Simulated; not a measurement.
# Ti2Ge4, PBE: a self-consistent calculation at fixed positions

Program: an electronic-structure code (development build), plane waves with its own PAW datasets. The cell matches entry 1539268 of the Crystallography Open Database, at 1.046 times its volume per atom.

## Input

Lengths are in Å, energies in eV and positions fractional. Keys for the starting density, mixing and convergence are left out.

```yaml
crystal:
  lattice:
    - [0.0, 2.553194, 4.362257]
    - [0.0, -2.553194, 4.362257]
    - [4.499307, 2.553194, 0.0]
  atoms:
    - { symbol: Ti, position: [0.0, 0.0, 0.0] }
    - { symbol: Ti, position: [0.25, 0.25, 0.5] }
    - { symbol: Ge, position: [0.667, 0.333, 0.666] }
    - { symbol: Ge, position: [0.333, 0.667, 0.334] }
    - { symbol: Ge, position: [0.583, 0.917, 0.834] }
    - { symbol: Ge, position: [0.917, 0.583, 0.166] }
kpoints:
  mp_grid: { grid: [5, 5, 4], shift: [0.0, 0.0, 0.0] }
magnetization:
  spin_polarized: false
scf:
  occupations: { method: cold, width: 0.0309 }
  lower_state_search: "off"
hamiltonian:
  pseudopotentials: { kind: paw }
  xc: pbe
basis:
  ecutwfc: 420
```

## Result

- Free energy: -22181.6462 eV per cell, -3696.9410 eV per atom (its zero depends on the PAW datasets)
- Energy extrapolated to zero smearing: -22181.6464 eV per cell
- Valence electrons: 80
- k-points at the start of the run: 33
- Spin: not polarised

Electrons near each atom are the smooth valence density's integral over a sphere (radii in Å: Ti 1.40, Ge 1.40). The spheres may overlap, only waves up to 11 Å⁻¹ are summed, and the values aren't ionic charges.

| Atom | Electrons |
|---|---|
| Ti 1 | 10.93 |
| Ti 2 | 10.93 |
| Ge 3 | 13.01 |
| Ge 4 | 13.01 |
| Ge 5 | 13.01 |
| Ge 6 | 13.01 |

Long-wave Fourier components of the smooth valence density, as its integral over the cell times exp(-iG·r), in electrons:

| h k l | d, Å | Re | Im |
|---|---|---|---|
| 0 1 0 | 3.958 | -2.20 | 2.20 |
| 0 1 -1 | 3.958 | -2.20 | -2.20 |
| 1 0 0 | 3.958 | -2.20 | 2.20 |
| 1 0 1 | 3.958 | -2.20 | -2.20 |
| 1 1 1 | 3.132 | -4.90 | 0.00 |
| 1 1 -1 | 3.132 | -4.90 | 0.00 |
| 0 1 1 | 2.480 | 23.3 | 23.3 |
| 0 1 -2 | 2.480 | 23.3 | -23.3 |
| 1 0 2 | 2.480 | 23.3 | -23.3 |
| 1 0 -1 | 2.480 | 23.3 | 23.3 |
| 1 2 0 | 2.433 | -2.47 | -2.47 |
| 1 2 -1 | 2.433 | -2.47 | 2.47 |
| 2 1 0 | 2.433 | -2.47 | -2.47 |
| 2 1 1 | 2.433 | -2.47 | 2.47 |

This state isn't known to be the ground state.
